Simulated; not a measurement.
# Ru4Se8, a composed functional: a self-consistent calculation at fixed positions

Program: an electronic-structure code (development build), plane waves with its own PAW datasets. The cell is a known structure type with other elements put in, then strained and with its atoms displaced. It was generated, and needn't be a real material.

## Input

Lengths are in Å, energies in eV and positions fractional. Keys for the starting density, mixing and convergence are left out.

```yaml
crystal:
  lattice:
    - [5.809622, 0.093325, 0.044217]
    - [0.093325, 6.320393, 0.091291]
    - [0.044217, 0.091291, 5.896134]
  atoms:
    - { symbol: Ru, position: [0.01205, 0.981021, 0.998941] }
    - { symbol: Ru, position: [0.499424, 0.999027, 0.488741] }
    - { symbol: Ru, position: [0.495232, 0.510033, 0.013353] }
    - { symbol: Ru, position: [0.987593, 0.498584, 0.490515] }
    - { symbol: Se, position: [0.39476, 0.393903, 0.402772] }
    - { symbol: Se, position: [0.12194, 0.632772, 0.888224] }
    - { symbol: Se, position: [0.886725, 0.105064, 0.600713] }
    - { symbol: Se, position: [0.59872, 0.898303, 0.100703] }
    - { symbol: Se, position: [0.618278, 0.635038, 0.609636] }
    - { symbol: Se, position: [0.893006, 0.391886, 0.112256] }
    - { symbol: Se, position: [0.13106, 0.888606, 0.388563] }
    - { symbol: Se, position: [0.397729, 0.106123, 0.892115] }
kpoints:
  mp_grid: { grid: [3, 3, 3], shift: [0.5, 0.5, 0.0] }
magnetization:
  spin_polarized: false
scf:
  occupations: { method: fermi_dirac }
  lower_state_search: "off"
hamiltonian:
  pseudopotentials: { kind: paw }
  xc: { exchange: r2scan, correlation: pbe }
basis:
  ecutwfc: 500
```

## Result

- Free energy: -67386.1394 eV per cell, -5615.5116 eV per atom (its zero depends on the PAW datasets)
- Energy extrapolated to zero smearing: -67386.1390 eV per cell
- Valence electrons: 192
- k-points at the start of the run: 14
- Spin: not polarised

Electrons near each atom are the smooth valence density's integral over a sphere (radii in Å: Ru 1.40, Se 1.40). The spheres may overlap, only waves up to 11 Å⁻¹ are summed, and the values aren't ionic charges.

| Atom | Electrons |
|---|---|
| Ru 1 | 15.31 |
| Ru 2 | 15.40 |
| Ru 3 | 15.25 |
| Ru 4 | 15.25 |
| Se 5 | 15.26 |
| Se 6 | 15.34 |
| Se 7 | 15.26 |
| Se 8 | 15.52 |
| Se 9 | 15.29 |
| Se 10 | 15.25 |
| Se 11 | 15.36 |
| Se 12 | 15.47 |

Long-wave Fourier components of the smooth valence density, as its integral over the cell times exp(-iG·r), in electrons:

| h k l | d, Å | Re | Im |
|---|---|---|---|
| 0 1 0 | 6.316 | 3.42 | 6.18 |
| 0 0 1 | 5.894 | -0.73 | -2.32 |
| 1 0 0 | 5.807 | -2.85 | -1.94 |
| 0 1 1 | 4.374 | -1.47 | 4.76 |
| 1 1 0 | 4.341 | 0.34 | -2.02 |
| 0 1 -1 | 4.247 | 3.61 | 0.29 |
| 1 -1 0 | 4.211 | -4.41 | -1.98 |
| 1 0 1 | 4.167 | -1.41 | -2.31 |
| 1 0 -1 | 4.107 | 0.31 | -3.03 |
| 1 1 1 | 3.549 | 0.07 | 1.52 |
| 1 1 -1 | 3.445 | 5.20 | 2.07 |
| 1 -1 -1 | 3.442 | -0.19 | -4.53 |
| 1 -1 1 | 3.412 | -1.94 | 0.54 |
| 0 2 0 | 3.158 | 53.3 | 1.08 |

This state isn't known to be the ground state.
